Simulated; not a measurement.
# Y2Ir4, PBE: a self-consistent calculation at fixed positions

Program: an electronic-structure code (development build), plane waves with its own PAW datasets. The cell matches entry 1523499 of the Crystallography Open Database, at 0.970 times its volume per atom.

## Input

Lengths are in Å, energies in eV and positions fractional. Keys for the starting density, mixing and convergence are left out.

```yaml
crystal:
  lattice:
    - [0.0, 3.724238, 3.724238]
    - [3.724238, 0.0, 3.724238]
    - [3.724238, 3.724238, 0.0]
  atoms:
    - { symbol: "Y", position: [0.0, 0.0, 0.0] }
    - { symbol: "Y", position: [0.25, 0.25, 0.25] }
    - { symbol: Ir, position: [0.625, 0.625, 0.625] }
    - { symbol: Ir, position: [0.125, 0.625, 0.625] }
    - { symbol: Ir, position: [0.625, 0.625, 0.125] }
    - { symbol: Ir, position: [0.625, 0.125, 0.625] }
kpoints:
  mp_grid: { grid: [4, 4, 4], shift: [0.0, 0.0, 0.0] }
magnetization:
  spin_polarized: false
scf:
  occupations: { method: fermi_dirac }
  lower_state_search: "off"
hamiltonian:
  pseudopotentials: { kind: paw }
  xc: pbe
basis:
  ecutwfc: 420
```

## Result

- Free energy: -55443.2384 eV per cell, -9240.5397 eV per atom (its zero depends on the PAW datasets)
- Energy extrapolated to zero smearing: -55443.1725 eV per cell
- Valence electrons: 90
- k-points at the start of the run: 8
- Spin: not polarised

Electrons near each atom are the smooth valence density's integral over a sphere (radii in Å: Y 1.40, Ir 1.40). The spheres may overlap, only waves up to 11 Å⁻¹ are summed, and the values aren't ionic charges.

| Atom | Electrons |
|---|---|
| Y 1 | 9.05 |
| Y 2 | 9.05 |
| Ir 3 | 16.25 |
| Ir 4 | 16.25 |
| Ir 5 | 16.25 |
| Ir 6 | 16.25 |

Long-wave Fourier components of the smooth valence density, as its integral over the cell times exp(-iG·r), in electrons:

| h k l | d, Å | Re | Im |
|---|---|---|---|
| 1 1 1 | 4.300 | -11.0 | -11.0 |
| 0 0 1 | 4.300 | -11.0 | 11.0 |
| 0 1 0 | 4.300 | -11.0 | 11.0 |
| 1 0 0 | 4.300 | -11.0 | 11.0 |
| 0 1 -1 | 2.633 | 8.75 | 0.00 |
| 1 0 -1 | 2.633 | 8.75 | 0.00 |
| 1 1 2 | 2.633 | 8.75 | 0.00 |
| 1 2 1 | 2.633 | 8.75 | 0.00 |
| 1 -1 0 | 2.633 | 8.75 | 0.00 |
| 2 1 1 | 2.633 | 8.75 | 0.00 |
| 0 1 2 | 2.246 | 13.3 | 13.3 |
| 0 2 1 | 2.246 | 13.3 | 13.3 |
| 1 0 2 | 2.246 | 13.3 | 13.3 |
| 1 2 2 | 2.246 | 13.3 | -13.3 |

This state isn't known to be the ground state.
